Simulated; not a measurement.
# Ta2Sr2, HSE06: a self-consistent calculation at fixed positions

Program: an electronic-structure code (development build), plane waves with its own PAW datasets. The cell is a known structure type with other elements put in, at an estimated volume. It was generated, and needn't be a real material.

## Input

Lengths are in Å, energies in eV and positions fractional. Keys for the starting density, mixing and convergence are left out.

```yaml
crystal:
  lattice:
    - [4.560784, 0.0, 0.0]
    - [2.280392, -5.55783, 0.0]
    - [0.0, 0.0, -4.224496]
  atoms:
    - { symbol: Ta, position: [0.422, 0.156, 0.75] }
    - { symbol: Ta, position: [0.578, 0.844, 0.25] }
    - { symbol: Sr, position: [0.132, 0.736, 0.75] }
    - { symbol: Sr, position: [0.868, 0.264, 0.25] }
kpoints:
  mp_grid: { grid: [3, 2, 3], shift: [0, 0, 0] }
magnetization:
  spin_polarized: false
scf:
  occupations: { method: fermi_dirac }
hamiltonian:
  pseudopotentials: { kind: paw }
  xc: hse06
basis:
  ecutwfc: 420
```

## Result

The hybrid ran on the mesh above. Its free energy and density were then corrected to a 4×3×4 mesh, by adding the change that a PBE run showed between the two meshes.

- Free energy: -26952.9892 eV per cell, -6738.2473 eV per atom (its zero depends on the PAW datasets)
- Valence electrons: 46
- k-points at the start of the run: 8
- Spin: not polarised

Electrons near each atom are the smooth valence density's integral over a sphere (radii in Å: Ta 1.40, Sr 1.40). The spheres may overlap, only waves up to 11 Å⁻¹ are summed, and the values aren't ionic charges.

| Atom | Electrons |
|---|---|
| Ta 1 | 11.21 |
| Ta 2 | 11.21 |
| Sr 3 | 8.24 |
| Sr 4 | 8.24 |

Long-wave Fourier components of the smooth valence density, as its integral over the cell times exp(-iG·r), in electrons:

| h k l | d, Å | Re | Im |
|---|---|---|---|
| 0 1 0 | 5.558 | 10.5 | 0.00 |
| 1 0 0 | 4.219 | -7.17 | 0.00 |
| 1 1 0 | 4.219 | -7.18 | 0.00 |
| 0 1 1 | 3.363 | 1.56 | 0.00 |
| 0 1 -1 | 3.363 | -1.56 | 0.00 |
| 1 0 1 | 2.985 | 12.7 | 0.00 |
| 1 0 -1 | 2.985 | -12.7 | 0.00 |
| 1 1 1 | 2.985 | -12.7 | 0.00 |
| 1 1 -1 | 2.985 | 12.7 | 0.00 |
| 1 2 0 | 2.876 | -8.44 | 0.00 |
| 1 -1 0 | 2.876 | -8.44 | 0.00 |
| 0 2 0 | 2.779 | -12.3 | 0.00 |
| 1 2 1 | 2.377 | -13.4 | 0.00 |
| 1 2 -1 | 2.377 | 13.4 | 0.00 |

This state isn't known to be the ground state.
